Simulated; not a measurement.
# Ho2Cl2O4H4, a composed functional: a self-consistent calculation at fixed positions

Program: an electronic-structure code (development build), plane waves with its own PAW datasets. The cell is a known structure type with other elements put in, at an estimated volume. It was generated, and needn't be a real material.

## Input

Lengths are in Å, energies in eV and positions fractional. Keys for the starting density, mixing and convergence are left out.

```yaml
crystal:
  lattice:
    - [6.02507055, 0.0, 0.0]
    - [0.0, 3.69893526, 0.0]
    - [-2.4729381, 0.0, 6.10232485]
  atoms:
    - { symbol: Ho, position: [0.30639, 0.25, 0.12951] }
    - { symbol: Ho, position: [0.69361, 0.75, 0.87049] }
    - { symbol: Cl, position: [0.246, 0.75, 0.4378] }
    - { symbol: Cl, position: [0.754, 0.25, 0.5622] }
    - { symbol: O, position: [0.097, 0.75, 0.9173] }
    - { symbol: O, position: [0.903, 0.25, 0.0827] }
    - { symbol: O, position: [0.568, 0.75, 0.1625] }
    - { symbol: O, position: [0.432, 0.25, 0.8375] }
    - { symbol: H, position: [0.067042, 0.75, 0.765217] }
    - { symbol: H, position: [0.932958, 0.25, 0.234783] }
    - { symbol: H, position: [0.684051, 0.75, 0.307563] }
    - { symbol: H, position: [0.315949, 0.25, 0.692437] }
kpoints:
  mp_grid: { grid: [3, 5, 3], shift: [0.5, 0.5, 0.0] }
magnetization:
  spin_polarized: false
scf:
  occupations: { method: fermi_dirac }
  lower_state_search: "off"
hamiltonian:
  pseudopotentials: { kind: paw }
  xc: { exchange: { rpbe: 0.52, pbe: 0.48 }, correlation: pbe }
basis:
  ecutwfc: 420
```

## Result

- Free energy: -27157.5225 eV per cell, -2263.1269 eV per atom (its zero depends on the PAW datasets)
- Energy extrapolated to zero smearing: -27156.8075 eV per cell
- Valence electrons: 84
- k-points at the start of the run: 15
- Spin: not polarised

Electrons near each atom are the smooth valence density's integral over a sphere (radii in Å: Ho 1.40, Cl 1.28, O 0.95, H 0.66). The spheres may overlap, only waves up to 11 Å⁻¹ are summed, and the values aren't ionic charges.

| Atom | Electrons |
|---|---|
| Ho 1 | 18.88 |
| Ho 2 | 18.88 |
| Cl 3 | 6.27 |
| Cl 4 | 6.27 |
| O 5 | 5.90 |
| O 6 | 5.90 |
| O 7 | 5.90 |
| O 8 | 5.90 |
| H 9 | 1.11 |
| H 10 | 1.11 |
| H 11 | 1.11 |
| H 12 | 1.11 |

Long-wave Fourier components of the smooth valence density, as its integral over the cell times exp(-iG·r), in electrons:

| h k l | d, Å | Re | Im |
|---|---|---|---|
| 0 0 1 | 6.102 | 29.5 | 0.00 |
| 1 0 0 | 5.584 | -12.3 | 0.00 |
| 1 0 -1 | 5.207 | 13.6 | 0.00 |
| 1 0 1 | 3.514 | -20.4 | 0.00 |
| 1 0 -2 | 3.238 | 21.3 | 0.00 |
| 0 1 1 | 3.163 | -14.1 | 0.00 |
| 0 1 -1 | 3.163 | 14.1 | 0.00 |
| 1 1 0 | 3.084 | -17.5 | 0.00 |
| 1 -1 0 | 3.084 | 17.5 | 0.00 |
| 0 0 2 | 3.051 | 2.30 | 0.00 |
| 1 1 -1 | 3.015 | -15.9 | 0.00 |
| 1 -1 -1 | 3.015 | 15.9 | 0.00 |
| 2 0 -1 | 3.001 | -12.5 | 0.00 |
| 2 0 0 | 2.792 | -17.1 | 0.00 |

This state isn't known to be the ground state.
